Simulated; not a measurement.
# Ce2Sr4, PBE: a self-consistent calculation at fixed positions

Program: an electronic-structure code (development build), plane waves with its own PAW datasets. The cell is a known structure type with other elements put in, at an estimated volume. It was generated, and needn't be a real material.

## Input

Lengths are in Å, energies in eV and positions fractional. Keys for the starting density, mixing and convergence are left out.

```yaml
crystal:
  lattice:
    - [-2.678395, 4.250611, 4.485753]
    - [5.356789, 0.0, 0.0]
    - [2.678395, 4.250611, -4.485753]
  atoms:
    - { symbol: Ce, position: [0.3, 0.05, 0.2] }
    - { symbol: Ce, position: [0.7, 0.95, 0.8] }
    - { symbol: Sr, position: [0.89, 0.335, 0.22] }
    - { symbol: Sr, position: [0.28, 0.335, 0.61] }
    - { symbol: Sr, position: [0.11, 0.665, 0.78] }
    - { symbol: Sr, position: [0.72, 0.665, 0.39] }
kpoints:
  mp_grid: { grid: [3, 4, 3], shift: [0.5, 0.0, 0.5] }
magnetization:
  spin_polarized: false
scf:
  occupations: { method: cold, width: 0.0513 }
  lower_state_search: "off"
hamiltonian:
  pseudopotentials: { kind: paw }
  xc: pbe
basis:
  ecutwfc: 420
```

## Result

- Free energy: -27322.3445 eV per cell, -4553.7241 eV per atom (its zero depends on the PAW datasets)
- Energy extrapolated to zero smearing: -27322.3420 eV per cell
- Valence electrons: 64
- k-points at the start of the run: 14
- Spin: not polarised

Electrons near each atom are the smooth valence density's integral over a sphere (radii in Å: Ce 1.40, Sr 1.40). The spheres may overlap, only waves up to 11 Å⁻¹ are summed, and the values aren't ionic charges.

| Atom | Electrons |
|---|---|
| Ce 1 | 9.31 |
| Ce 2 | 9.31 |
| Sr 3 | 8.23 |
| Sr 4 | 8.23 |
| Sr 5 | 8.23 |
| Sr 6 | 8.23 |

Long-wave Fourier components of the smooth valence density, as its integral over the cell times exp(-iG·r), in electrons:

| h k l | d, Å | Re | Im |
|---|---|---|---|
| 0 0 1 | 6.171 | -3.59 | 0.00 |
| 1 0 0 | 6.171 | 3.59 | 0.00 |
| 0 1 0 | 4.599 | 0.74 | 0.00 |
| 1 -1 -1 | 4.599 | 0.74 | 0.00 |
| 1 0 -1 | 4.486 | -0.73 | 0.00 |
| 1 0 1 | 4.251 | 5.48 | 0.00 |
| 1 -1 -2 | 3.188 | 11.5 | 0.00 |
| 2 -1 -1 | 3.188 | -11.5 | 0.00 |
| 0 1 -1 | 3.188 | 11.6 | 0.00 |
| 1 1 0 | 3.188 | -11.6 | 0.00 |
| 0 1 2 | 3.122 | -16.5 | 0.00 |
| 1 1 1 | 3.122 | -16.6 | 0.00 |
| 1 -1 1 | 3.122 | -16.6 | 0.00 |
| 2 -1 0 | 3.122 | -16.5 | 0.00 |

This state isn't known to be the ground state.
